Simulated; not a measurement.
# CsEu2NiO5, PBE: a self-consistent calculation at fixed positions

Program: an electronic-structure code (development build), plane waves with its own PAW datasets. The cell is a known structure type with other elements put in, then strained and with its atoms displaced. It was generated, and needn't be a real material.

## Input

Lengths are in Å, energies in eV and positions fractional. Keys for the starting density, mixing and convergence are left out.

```yaml
crystal:
  lattice:
    - [-0.009347, 5.880302, 0.030062]
    - [3.843163, -0.00607, -0.014338]
    - [1.938617, 2.907559, -5.768945]
  atoms:
    - { symbol: Cs, position: [0.00461, 0.97715, 0.993008] }
    - { symbol: Eu, position: [0.703831, 0.202995, 0.590041] }
    - { symbol: Eu, position: [0.326891, 0.860887, 0.357501] }
    - { symbol: Ni, position: [0.495304, 0.499615, 0.00695] }
    - { symbol: O, position: [0.126567, 0.338964, 0.297437] }
    - { symbol: O, position: [0.604541, 0.350972, 0.307809] }
    - { symbol: O, position: [0.860481, 0.663235, 0.731274] }
    - { symbol: O, position: [0.40448, 0.638872, 0.707252] }
    - { symbol: O, position: [0.497404, 0.974092, 0.002299] }
kpoints:
  mp_grid: { grid: [4, 5, 3], shift: [0.5, 0.5, 0.5] }
magnetization:
  spin_polarized: false
scf:
  occupations: { method: fermi_dirac }
  lower_state_search: "off"
hamiltonian:
  pseudopotentials: { kind: paw }
  xc: pbe
basis:
  ecutwfc: 420
```

## Result

- Free energy: -31873.7688 eV per cell, -3541.5299 eV per atom (its zero depends on the PAW datasets)
- Energy extrapolated to zero smearing: -31873.0495 eV per cell
- Valence electrons: 91
- k-points at the start of the run: 30
- Spin: not polarised

Electrons near each atom are the smooth valence density's integral over a sphere (radii in Å: Cs 1.40, Eu 1.40, Ni 1.38, O 0.95). The spheres may overlap, only waves up to 11 Å⁻¹ are summed, and the values aren't ionic charges.

| Atom | Electrons |
|---|---|
| Cs 1 | 6.78 |
| Eu 2 | 14.85 |
| Eu 3 | 14.98 |
| Ni 4 | 18.00 |
| O 5 | 5.63 |
| O 6 | 5.63 |
| O 7 | 5.56 |
| O 8 | 5.55 |
| O 9 | 5.78 |

Long-wave Fourier components of the smooth valence density, as its integral over the cell times exp(-iG·r), in electrons:

| h k l | d, Å | Re | Im |
|---|---|---|---|
| 0 0 1 | 5.777 | 2.09 | -3.53 |
| 1 0 0 | 5.262 | -27.2 | 0.79 |
| 1 0 1 | 5.219 | -25.2 | -0.50 |
| 0 1 1 | 3.655 | -13.2 | 2.70 |
| 0 1 0 | 3.639 | -6.58 | -0.93 |
| 1 0 -1 | 3.237 | 5.35 | -5.54 |
| 1 -1 0 | 3.221 | -4.55 | -1.53 |
| 1 1 1 | 3.212 | -7.48 | 2.28 |
| 1 0 2 | 3.207 | 2.26 | 5.28 |
| 2 0 1 | 2.940 | 22.1 | 0.71 |
| 0 0 2 | 2.888 | 7.26 | 1.67 |
| 1 -1 -1 | 2.828 | 25.7 | -1.27 |
| 1 1 2 | 2.808 | 26.7 | -0.84 |
| 1 1 0 | 2.807 | 22.2 | -3.68 |

This state isn't known to be the ground state.
